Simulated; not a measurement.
# W3Al6, PBE: a self-consistent calculation at fixed positions

Program: an electronic-structure code (development build), plane waves with its own PAW datasets. The cell is strained, with displaced atoms. It was generated, and needn't be a real material.

## Input

Lengths are in Å, energies in eV and positions fractional. Keys for the starting density, mixing and convergence are left out.

```yaml
crystal:
  lattice:
    - [4.688557, -0.004693, -0.038619]
    - [-2.348342, 4.047909, 0.022923]
    - [-0.053794, 0.005812, 6.544155]
  atoms:
    - { symbol: W, position: [0.485428, 0.480264, 0.185818] }
    - { symbol: W, position: [0.991045, 0.539407, 0.78161] }
    - { symbol: W, position: [0.503566, 0.928064, 0.509326] }
    - { symbol: Al, position: [0.829216, 0.20478, 0.175583] }
    - { symbol: Al, position: [0.678884, 0.889883, 0.833238] }
    - { symbol: Al, position: [0.876241, 0.68442, 0.484397] }
    - { symbol: Al, position: [0.19938, 0.849199, 0.177331] }
    - { symbol: Al, position: [0.362882, 0.16694, 0.783779] }
    - { symbol: Al, position: [0.156709, 0.347779, 0.505416] }
kpoints:
  mp_grid: { grid: [5, 5, 3], shift: [0.0, 0.0, 0.0] }
magnetization:
  spin_polarized: false
scf:
  occupations: { method: fermi_dirac }
  lower_state_search: "off"
hamiltonian:
  pseudopotentials: { kind: paw }
  xc: pbe
basis:
  ecutwfc: 420
```

## Result

- Free energy: -34374.1660 eV per cell, -3819.3518 eV per atom (its zero depends on the PAW datasets)
- Energy extrapolated to zero smearing: -34374.0798 eV per cell
- Valence electrons: 60
- k-points at the start of the run: 38
- Spin: not polarised

Electrons near each atom are the smooth valence density's integral over a sphere (radii in Å: W 1.40, Al 1.40). The spheres may overlap, only waves up to 11 Å⁻¹ are summed, and the values aren't ionic charges.

| Atom | Electrons |
|---|---|
| W 1 | 12.69 |
| W 2 | 12.93 |
| W 3 | 13.08 |
| Al 4 | 2.69 |
| Al 5 | 2.82 |
| Al 6 | 3.27 |
| Al 7 | 2.73 |
| Al 8 | 2.84 |
| Al 9 | 3.22 |

Long-wave Fourier components of the smooth valence density, as its integral over the cell times exp(-iG·r), in electrons:

| h k l | d, Å | Re | Im |
|---|---|---|---|
| 0 0 1 | 6.543 | -5.87 | 1.42 |
| 1 -1 0 | 4.060 | -8.32 | 1.12 |
| 1 0 0 | 4.053 | -8.45 | -0.21 |
| 0 1 0 | 4.046 | -8.89 | 5.10 |
| 1 -1 -1 | 3.473 | 6.53 | 10.6 |
| 1 0 -1 | 3.466 | 6.99 | -14.2 |
| 0 1 1 | 3.444 | -13.9 | -3.34 |
| 0 1 -1 | 3.438 | -7.90 | -4.28 |
| 1 -1 1 | 3.427 | 10.2 | -19.1 |
| 1 0 1 | 3.425 | 4.47 | 14.0 |
| 0 0 2 | 3.272 | -5.62 | -3.90 |
| 1 -1 -2 | 2.567 | -4.69 | 10.2 |
| 1 0 -2 | 2.562 | -6.32 | -6.80 |
| 0 1 2 | 2.546 | 13.3 | 3.35 |

This state isn't known to be the ground state.
